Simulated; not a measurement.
# LaRu2Si2, a composed functional: a self-consistent calculation at fixed positions

Program: an electronic-structure code (development build), plane waves with its own PAW datasets. The cell is a slab in vacuum. It was generated, and needn't be a real material.

## Input

Lengths are in Å, energies in eV and positions fractional. Keys for the starting density, mixing and convergence are left out.

```yaml
crystal:
  lattice:
    - [5.702312, 0.0, 0.0]
    - [1.485003, 3.937516, 0.0]
    - [0.0, 0.0, 20.08807938]
  atoms:
    - { symbol: La, position: [0.143924, 0.892501, 0.49998694] }
    - { symbol: Ru, position: [0.757883, 0.648399, 0.55631811] }
    - { symbol: Ru, position: [0.557141, 0.229785, 0.44283691] }
    - { symbol: Si, position: [0.454045, 0.28696, 0.57686348] }
    - { symbol: Si, position: [0.829913, 0.646745, 0.42313652] }
kpoints:
  mp_grid: { grid: [4, 5, 1], shift: [0.5, 0.0, 0.0] }
magnetization:
  spin_polarized: false
scf:
  occupations: { method: fermi_dirac }
  lower_state_search: "off"
hamiltonian:
  pseudopotentials: { kind: paw }
  xc:
    exchange: { pbe: { weight: 1.0, kappa: 1.088, mu: 0.1844 } }
    correlation: pbesol
efield:
  axis: 3
  dipole_correction: true
  amplitude: -0.092
basis:
  ecutwfc: 420
```

## Result

- Free energy: -19221.2020 eV per cell, -3844.2404 eV per atom (its zero depends on the PAW datasets)
- Energy extrapolated to zero smearing: -19221.0865 eV per cell
- Valence electrons: 51
- k-points at the start of the run: 10
- Spin: not polarised

Electrons near each atom are the smooth valence density's integral over a sphere (radii in Å: La 1.40, Ru 1.40, Si 1.40). The spheres may overlap, only waves up to 11 Å⁻¹ are summed, and the values aren't ionic charges.

| Atom | Electrons |
|---|---|
| La 1 | 8.26 |
| Ru 2 | 14.83 |
| Ru 3 | 14.88 |
| Si 4 | 3.01 |
| Si 5 | 3.15 |

Long-wave Fourier components of the smooth valence density, as its integral over the cell times exp(-iG·r), in electrons:

| h k l | d, Å | Re | Im |
|---|---|---|---|
| 0 0 1 | 20.088 | -47.2 | -0.06 |
| 0 0 2 | 10.044 | 37.0 | 0.11 |
| 0 0 3 | 6.696 | -23.3 | -0.11 |
| 1 0 0 | 5.335 | -8.52 | 13.8 |
| 1 0 1 | 5.157 | 6.02 | -9.59 |
| 1 0 -1 | 5.157 | 9.12 | -15.3 |
| 0 0 4 | 5.022 | 9.60 | 0.06 |
| 1 0 2 | 4.712 | -1.91 | 3.14 |
| 1 0 -2 | 4.712 | -8.04 | 14.1 |
| 1 0 3 | 4.173 | -2.97 | 4.21 |
| 1 0 -3 | 4.173 | 5.84 | -10.9 |
| 0 0 5 | 4.018 | 1.59 | 0.05 |
| 0 1 0 | 3.938 | -2.52 | 1.14 |
| 1 1 0 | 3.892 | -3.40 | 5.22 |

This state isn't known to be the ground state.
